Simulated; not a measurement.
# Ge2Au2La2, r2SCANh: a self-consistent calculation at fixed positions

Program: an electronic-structure code (development build), plane waves with its own PAW datasets. The cell is a known structure type with other elements put in, at an estimated volume. It was generated, and needn't be a real material.

## Input

Lengths are in Å, energies in eV and positions fractional. Keys for the starting density, mixing and convergence are left out.

```yaml
crystal:
  lattice:
    - [2.277494, 3.944732, 0.0]
    - [-2.277494, 3.944732, 0.0]
    - [0.0, 0.0, 8.104473]
  atoms:
    - { symbol: Ge, position: [0.3333, 0.3334, 0.2289] }
    - { symbol: Ge, position: [0.6666, 0.6667, 0.7289] }
    - { symbol: Au, position: [0.3333, 0.3334, 0.77] }
    - { symbol: Au, position: [0.6666, 0.6667, 0.27] }
    - { symbol: La, position: [0.0, 0.0, 0.0042] }
    - { symbol: La, position: [0.0, 0.0, 0.5042] }
kpoints:
  mp_grid: { grid: [3, 3, 1], shift: [0, 0, 0] }
magnetization:
  spin_polarized: false
scf:
  occupations: { method: fermi_dirac }
hamiltonian:
  pseudopotentials: { kind: paw }
  xc: r2scanh
basis:
  ecutwfc: 500
```

## Result

The hybrid ran on the mesh above. Its free energy and density were then corrected to a 5×5×3 mesh, by adding the change that an r2SCAN run showed between the two meshes.

- Free energy: -47464.7914 eV per cell, -7910.7986 eV per atom (its zero depends on the PAW datasets)
- Valence electrons: 88
- k-points at the start of the run: 4
- Spin: not polarised

Electrons near each atom are the smooth valence density's integral over a sphere (radii in Å: Ge 1.40, Au 1.40, La 1.40). The spheres may overlap, only waves up to 11 Å⁻¹ are summed, and the values aren't ionic charges.

| Atom | Electrons |
|---|---|
| Ge 1 | 13.05 |
| Ge 2 | 13.05 |
| Au 3 | 18.01 |
| Au 4 | 18.01 |
| La 5 | 8.10 |
| La 6 | 8.10 |

Long-wave Fourier components of the smooth valence density, as its integral over the cell times exp(-iG·r), in electrons:

| h k l | d, Å | Re | Im |
|---|---|---|---|
| 0 0 2 | 4.052 | -37.7 | 0.64 |
| 0 1 0 | 3.945 | -13.9 | 0.01 |
| 1 0 0 | 3.945 | -13.9 | -0.01 |
| 1 1 0 | 3.945 | -13.9 | 0.00 |
| 0 1 1 | 3.547 | 4.72 | -5.41 |
| 0 1 -1 | 3.547 | -4.73 | -5.41 |
| 1 0 1 | 3.547 | 4.73 | -5.41 |
| 1 0 -1 | 3.547 | -4.72 | -5.41 |
| 1 1 1 | 3.547 | -4.73 | 5.41 |
| 1 1 -1 | 3.547 | 4.73 | 5.41 |
| 0 1 2 | 2.827 | 26.8 | -0.65 |
| 0 1 -2 | 2.827 | 26.8 | 0.64 |
| 1 0 2 | 2.827 | 26.8 | -0.64 |
| 1 0 -2 | 2.827 | 26.8 | 0.65 |

This state isn't known to be the ground state.
